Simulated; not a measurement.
# SrHgCdSb2, r2SCAN: a self-consistent calculation at fixed positions

Program: an electronic-structure code (development build), plane waves with its own PAW datasets. The cell is a crystal's, with a point defect. It was generated, and needn't be a real material.

## Input

Lengths are in Å, energies in eV and positions fractional. Keys for the starting density, mixing and convergence are left out.

```yaml
crystal:
  lattice:
    - [2.405243, 4.162755, 0.030093]
    - [-2.39885, 4.159064, -0.02521]
    - [0.091863, 0.004682, 8.081758]
  atoms:
    - { symbol: Sr, position: [0.001196, 0.041987, 0.006361] }
    - { symbol: Hg, position: [0.318982, 0.309305, 0.627415] }
    - { symbol: Cd, position: [0.611076, 0.727687, 0.372565] }
    - { symbol: Sb, position: [0.318001, 0.357362, 0.252368] }
    - { symbol: Sb, position: [0.6913, 0.674707, 0.770486] }
kpoints:
  mp_grid: { grid: [4, 4, 3], shift: [0.5, 0.0, 0.0] }
magnetization:
  spin_polarized: false
scf:
  occupations: { method: fermi_dirac }
  lower_state_search: "off"
hamiltonian:
  pseudopotentials: { kind: paw }
  xc: r2scan
basis:
  ecutwfc: 500
```

## Result

- Free energy: -38651.8711 eV per cell, -7730.3742 eV per atom (its zero depends on the PAW datasets)
- Energy extrapolated to zero smearing: -38651.8690 eV per cell
- Valence electrons: 80
- k-points at the start of the run: 24
- Spin: not polarised

Electrons near each atom are the smooth valence density's integral over a sphere (radii in Å: Sr 1.40, Hg 1.40, Cd 1.40, Sb 1.40). The spheres may overlap, only waves up to 11 Å⁻¹ are summed, and the values aren't ionic charges.

| Atom | Electrons |
|---|---|
| Sr 1 | 7.98 |
| Hg 2 | 18.53 |
| Cd 3 | 18.63 |
| Sb 4 | 13.18 |
| Sb 5 | 13.14 |

Long-wave Fourier components of the smooth valence density, as its integral over the cell times exp(-iG·r), in electrons:

| h k l | d, Å | Re | Im |
|---|---|---|---|
| 0 0 1 | 8.080 | -15.8 | -0.54 |
| 1 0 0 | 4.163 | -21.1 | -3.51 |
| 1 1 0 | 4.161 | -25.6 | -2.42 |
| 0 1 0 | 4.157 | -13.9 | 1.01 |
| 0 0 2 | 4.040 | -16.5 | 3.18 |
| 1 0 1 | 3.732 | 14.9 | 8.11 |
| 0 1 -1 | 3.726 | 7.04 | -0.52 |
| 1 1 1 | 3.701 | 17.3 | -4.77 |
| 1 1 -1 | 3.697 | 17.0 | 2.81 |
| 1 0 -1 | 3.670 | 20.1 | -0.60 |
| 0 1 1 | 3.668 | 13.1 | -1.89 |
| 1 0 2 | 2.929 | -9.89 | -6.15 |
| 0 1 -2 | 2.926 | 40.2 | -2.97 |
| 1 1 2 | 2.900 | 35.4 | -3.05 |

This state isn't known to be the ground state.
